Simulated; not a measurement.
# Sc6Ge6Ni4, PBE: a self-consistent calculation at fixed positions

Program: an electronic-structure code (development build), plane waves with its own PAW datasets. The cell is a known structure type with other elements put in, then strained and with its atoms displaced. It was generated, and needn't be a real material.

## Input

Lengths are in Å, energies in eV and positions fractional. Keys for the starting density, mixing and convergence are left out.

```yaml
crystal:
  lattice:
    - [4.191923, 0.003234, -0.002034]
    - [2.092024, -5.110648, -0.000971]
    - [0.006604, 0.000123, -13.614273]
  atoms:
    - { symbol: Sc, position: [0.135297, 0.704033, 0.749551] }
    - { symbol: Sc, position: [0.889289, 0.277745, 0.244227] }
    - { symbol: Ge, position: [0.847727, 0.289268, 0.752447] }
    - { symbol: Ge, position: [0.181964, 0.690412, 0.247727] }
    - { symbol: Ge, position: [0.136007, 0.765907, 0.954952] }
    - { symbol: Ge, position: [0.869809, 0.242784, 0.45821] }
    - { symbol: Ge, position: [0.893501, 0.229341, 0.027847] }
    - { symbol: Ge, position: [0.119978, 0.761109, 0.544844] }
    - { symbol: Sc, position: [0.415428, 0.165587, 0.887671] }
    - { symbol: Sc, position: [0.55266, 0.835374, 0.387161] }
    - { symbol: Sc, position: [0.574023, 0.854011, 0.118846] }
    - { symbol: Sc, position: [0.434375, 0.173526, 0.620445] }
    - { symbol: Ni, position: [0.725343, 0.58727, 0.915842] }
    - { symbol: Ni, position: [0.274815, 0.438954, 0.414145] }
    - { symbol: Ni, position: [0.270725, 0.426465, 0.093334] }
    - { symbol: Ni, position: [0.729844, 0.566292, 0.605755] }
kpoints:
  mp_grid: { grid: [5, 4, 2], shift: [0.5, 0.5, 0.0] }
magnetization:
  spin_polarized: false
scf:
  occupations: { method: fermi_dirac }
  lower_state_search: "off"
hamiltonian:
  pseudopotentials: { kind: paw }
  xc: pbe
basis:
  ecutwfc: 420
```

## Result

- Free energy: -61955.5285 eV per cell, -3872.2205 eV per atom (its zero depends on the PAW datasets)
- Energy extrapolated to zero smearing: -61955.3528 eV per cell
- Valence electrons: 222
- k-points at the start of the run: 20
- Spin: not polarised

Electrons near each atom are the smooth valence density's integral over a sphere (radii in Å: Sc 1.40, Ge 1.40, Ni 1.38). The spheres may overlap, only waves up to 11 Å⁻¹ are summed, and the values aren't ionic charges.

| Atom | Electrons |
|---|---|
| Sc 1 | 9.44 |
| Sc 2 | 9.37 |
| Ge 3 | 13.09 |
| Ge 4 | 13.08 |
| Ge 5 | 13.20 |
| Ge 6 | 13.08 |
| Ge 7 | 13.20 |
| Ge 8 | 13.11 |
| Sc 9 | 9.48 |
| Sc 10 | 9.43 |
| Sc 11 | 9.44 |
| Sc 12 | 9.48 |
| Ni 13 | 17.79 |
| Ni 14 | 17.72 |
| Ni 15 | 17.69 |
| Ni 16 | 17.71 |

Long-wave Fourier components of the smooth valence density, as its integral over the cell times exp(-iG·r), in electrons:

| h k l | d, Å | Re | Im |
|---|---|---|---|
| 0 0 1 | 13.614 | 2.02 | 2.71 |
| 0 0 2 | 6.807 | 31.2 | -1.23 |
| 0 1 0 | 5.112 | -47.2 | 0.19 |
| 0 1 -1 | 4.786 | 4.21 | 0.65 |
| 0 1 1 | 4.786 | 1.09 | -0.49 |
| 0 0 3 | 4.538 | 4.26 | 2.12 |
| 0 1 -2 | 4.088 | -5.14 | -2.50 |
| 0 1 2 | 4.088 | -7.14 | 1.35 |
| 1 0 0 | 3.881 | 17.2 | -3.89 |
| 1 1 0 | 3.877 | 12.4 | -0.77 |
| 1 0 1 | 3.733 | -23.7 | 1.72 |
| 1 0 -1 | 3.731 | 26.1 | -2.17 |
| 1 1 1 | 3.729 | 13.3 | -2.81 |
| 1 1 -1 | 3.727 | -19.8 | -2.65 |

This state isn't known to be the ground state.
